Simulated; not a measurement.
# I2Li2O4H8, r2SCAN: a self-consistent calculation at fixed positions

Program: an electronic-structure code (development build), plane waves with its own PAW datasets. The cell is disordered. It was generated, and needn't be a real material.

## Input

Lengths are in Å, energies in eV and positions fractional. Keys for the starting density, mixing and convergence are left out.

```yaml
crystal:
  lattice:
    - [6.738191, -0.715868, -0.105314]
    - [-0.661612, 5.128702, -0.456505]
    - [-0.3959, 0.047473, 6.224147]
  atoms:
    - { symbol: I, position: [0.207929, 0.117846, 0.219704] }
    - { symbol: I, position: [0.621836, 0.061716, 0.956367] }
    - { symbol: Li, position: [0.490807, 0.715411, 0.365563] }
    - { symbol: Li, position: [0.031291, 0.27312, 0.706108] }
    - { symbol: O, position: [0.453675, 0.282621, 0.609513] }
    - { symbol: O, position: [0.844768, 0.726718, 0.191725] }
    - { symbol: O, position: [0.080907, 0.568742, 0.365143] }
    - { symbol: O, position: [0.778877, 0.698452, 0.6804] }
    - { symbol: H, position: [0.839997, 0.515835, 0.924508] }
    - { symbol: H, position: [0.150578, 0.799681, 0.857799] }
    - { symbol: H, position: [0.452352, 0.62999, 0.739178] }
    - { symbol: H, position: [0.93616, 0.885889, 0.933255] }
    - { symbol: H, position: [0.811535, 0.44765, 0.452211] }
    - { symbol: H, position: [0.347327, 0.419863, 0.940034] }
    - { symbol: H, position: [0.054588, 0.820188, 0.610777] }
    - { symbol: H, position: [0.593449, 0.532862, 0.929359] }
kpoints:
  mp_grid: { grid: [3, 4, 3], shift: [0.0, 0.5, 0.5] }
magnetization:
  spin_polarized: false
scf:
  occupations: { method: cold, width: 0.0294 }
  lower_state_search: "off"
hamiltonian:
  pseudopotentials: { kind: paw }
  xc: r2scan
basis:
  ecutwfc: 500
```

## Result

- Free energy: -17842.5023 eV per cell, -1115.1564 eV per atom (its zero depends on the PAW datasets)
- Energy extrapolated to zero smearing: -17842.5020 eV per cell
- Valence electrons: 72
- k-points at the start of the run: 18
- Spin: not polarised

Electrons near each atom are the smooth valence density's integral over a sphere (radii in Å: I 1.40, Li 1.40, O 0.95, H 0.66). The spheres may overlap, only waves up to 11 Å⁻¹ are summed, and the values aren't ionic charges.

| Atom | Electrons |
|---|---|
| I 1 | 14.86 |
| I 2 | 14.91 |
| Li 3 | 2.21 |
| Li 4 | 2.22 |
| O 5 | 5.30 |
| O 6 | 5.27 |
| O 7 | 5.28 |
| O 8 | 5.33 |
| H 9 | 0.39 |
| H 10 | 0.49 |
| H 11 | 0.40 |
| H 12 | 0.39 |
| H 13 | 0.36 |
| H 14 | 0.46 |
| H 15 | 0.39 |
| H 16 | 0.42 |

Long-wave Fourier components of the smooth valence density, as its integral over the cell times exp(-iG·r), in electrons:

| h k l | d, Å | Re | Im |
|---|---|---|---|
| 1 0 0 | 6.563 | -2.34 | 1.53 |
| 0 0 1 | 6.190 | 8.28 | -7.48 |
| 0 1 0 | 5.030 | 11.0 | -4.81 |
| 1 0 -1 | 4.744 | 9.01 | 19.8 |
| 1 -1 0 | 4.546 | 6.36 | -10.6 |
| 1 0 1 | 4.296 | -21.4 | -2.42 |
| 0 1 -1 | 4.095 | 17.0 | 0.05 |
| 0 1 1 | 3.737 | 16.0 | -8.11 |
| 1 -1 1 | 3.692 | -11.6 | -2.25 |
| 1 -1 -1 | 3.637 | -1.40 | 10.3 |
| 1 1 0 | 3.602 | -20.5 | 6.99 |
| 1 1 -1 | 3.291 | 7.60 | -0.80 |
| 2 0 0 | 3.282 | -4.71 | -11.5 |
| 2 -1 0 | 3.106 | 1.43 | -11.1 |

This state isn't known to be the ground state.
